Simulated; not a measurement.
# TmGe2Co2, PBE: a self-consistent calculation at fixed positions

Program: an electronic-structure code (development build), plane waves with its own PAW datasets. The cell is a known structure type with other elements put in, then strained and with its atoms displaced. It was generated, and needn't be a real material.

## Input

Lengths are in Å, energies in eV and positions fractional. Keys for the starting density, mixing and convergence are left out.

```yaml
crystal:
  lattice:
    - [-0.060496, 4.062843, -0.006086]
    - [3.932813, -0.060496, -0.100211]
    - [2.063405, 2.008901, -5.307254]
  atoms:
    - { symbol: Tm, position: [0.026971, 0.00083, 0.022993] }
    - { symbol: Ge, position: [0.401629, 0.359459, 0.244767] }
    - { symbol: Ge, position: [0.614932, 0.61455, 0.752396] }
    - { symbol: Co, position: [0.715312, 0.235679, 0.515635] }
    - { symbol: Co, position: [0.240459, 0.7585, 0.484822] }
kpoints:
  mp_grid: { grid: [5, 5, 4], shift: [0.5, 0.5, 0.5] }
magnetization:
  spin_polarized: false
scf:
  occupations: { method: fermi_dirac }
  lower_state_search: "off"
hamiltonian:
  pseudopotentials: { kind: paw }
  xc: pbe
basis:
  ecutwfc: 420
```

## Result

- Free energy: -31755.8487 eV per cell, -6351.1697 eV per atom (its zero depends on the PAW datasets)
- Energy extrapolated to zero smearing: -31755.6242 eV per cell
- Valence electrons: 85
- k-points at the start of the run: 50
- Spin: not polarised

Electrons near each atom are the smooth valence density's integral over a sphere (radii in Å: Tm 1.40, Ge 1.40, Co 1.39). The spheres may overlap, only waves up to 11 Å⁻¹ are summed, and the values aren't ionic charges.

| Atom | Electrons |
|---|---|
| Tm 1 | 20.88 |
| Ge 2 | 13.37 |
| Ge 3 | 13.28 |
| Co 4 | 16.78 |
| Co 5 | 16.78 |

Long-wave Fourier components of the smooth valence density, as its integral over the cell times exp(-iG·r), in electrons:

| h k l | d, Å | Re | Im |
|---|---|---|---|
| 0 0 1 | 5.249 | -10.3 | -2.81 |
| 1 0 1 | 3.793 | 2.44 | -4.97 |
| 1 0 0 | 3.783 | -1.78 | -2.44 |
| 0 1 1 | 3.740 | 2.30 | -4.07 |
| 0 1 0 | 3.620 | 4.60 | -1.28 |
| 1 -1 0 | 2.867 | 9.19 | -8.01 |
| 1 1 1 | 2.781 | 8.81 | -7.78 |
| 0 1 2 | 2.680 | 23.1 | -3.13 |
| 1 0 2 | 2.656 | 29.3 | -6.58 |
| 1 0 -1 | 2.646 | 29.4 | -0.46 |
| 0 0 2 | 2.625 | 18.8 | -4.51 |
| 1 -1 -1 | 2.553 | 39.6 | 2.14 |
| 0 1 -1 | 2.551 | 22.4 | 2.78 |
| 1 1 2 | 2.497 | 33.9 | -2.80 |

This state isn't known to be the ground state.
